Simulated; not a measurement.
# Co2Cl4, r2SCANh: a self-consistent calculation at fixed positions

Program: an electronic-structure code (development build), plane waves with its own PAW datasets. The cell is a known structure type with other elements put in, at an estimated volume. It was generated, and needn't be a real material.

## Input

Lengths are in Å, energies in eV and positions fractional. Keys for the starting density, mixing and convergence are left out.

```yaml
crystal:
  lattice:
    - [5.9870876, 0.0, 0.0]
    - [0.0, 5.9870876, 0.0]
    - [0.0, 0.0, 4.05732039]
  atoms:
    - { symbol: Co, position: [0.0, 0.0, 0.0], spin: 3.0 }
    - { symbol: Co, position: [0.5, 0.5, 0.5], spin: -3.0 }
    - { symbol: Cl, position: [0.30346, 0.30346, 0.0], spin: 0.0 }
    - { symbol: Cl, position: [0.19654, 0.80346, 0.5], spin: 0.0 }
    - { symbol: Cl, position: [0.69654, 0.69654, 0.0], spin: 0.0 }
    - { symbol: Cl, position: [0.80346, 0.19654, 0.5], spin: 0.0 }
kpoints:
  mp_grid: { grid: [3, 3, 5], shift: [0, 0, 0] }
magnetization:
  spin_polarized: true
scf:
  occupations: { method: fermi_dirac }
hamiltonian:
  pseudopotentials: { kind: paw }
  xc: r2scanh
total_charge: 1
basis:
  ecutwfc: 500
```

## Result

- Free energy: -14602.9087 eV per cell, -2433.8181 eV per atom (its zero depends on the PAW datasets)
- Energy extrapolated to zero smearing: -14602.8970 eV per cell
- Valence electrons: 61
- k-points at the start of the run: 12
- Spin: collinear
- Total spin moment of the cell: about -1.0 μB

Electrons near each atom are the smooth valence density's integral over a sphere (radii in Å: Co 1.39, Cl 1.28). The spheres may overlap, only waves up to 11 Å⁻¹ are summed, and the values aren't ionic charges. The spin moments are the program's own, from other spheres that don't overlap.

| Atom | Electrons | Spin moment, μB |
|---|---|---|
| Co 1 | 15.56 | 2.73 |
| Co 2 | 15.44 | -3.05 |
| Cl 3 | 6.10 | -0.17 |
| Cl 4 | 6.10 | -0.14 |
| Cl 5 | 6.10 | -0.17 |
| Cl 6 | 6.10 | -0.14 |

Long-wave Fourier components of the smooth valence density, as its integral over the cell times exp(-iG·r), in electrons:

| h k l | d, Å | Re | Im |
|---|---|---|---|
| 0 1 0 | 5.987 | 0.07 | 0.00 |
| 1 0 0 | 5.987 | 0.07 | 0.00 |
| 1 1 0 | 4.234 | 29.9 | 0.00 |
| 1 -1 0 | 4.234 | 29.9 | 0.00 |
| 0 0 1 | 4.057 | 0.13 | 0.00 |
| 0 1 1 | 3.359 | 20.5 | 0.00 |
| 0 1 -1 | 3.359 | 20.5 | 0.00 |
| 1 0 1 | 3.359 | 20.5 | 0.00 |
| 1 0 -1 | 3.359 | 20.5 | 0.00 |
| 0 2 0 | 2.994 | 13.9 | 0.00 |
| 2 0 0 | 2.994 | 13.9 | 0.00 |
| 1 1 1 | 2.929 | -11.7 | 0.00 |
| 1 1 -1 | 2.929 | -11.7 | 0.00 |
| 1 -1 1 | 2.929 | 12.0 | 0.00 |

This state isn't known to be the ground state.
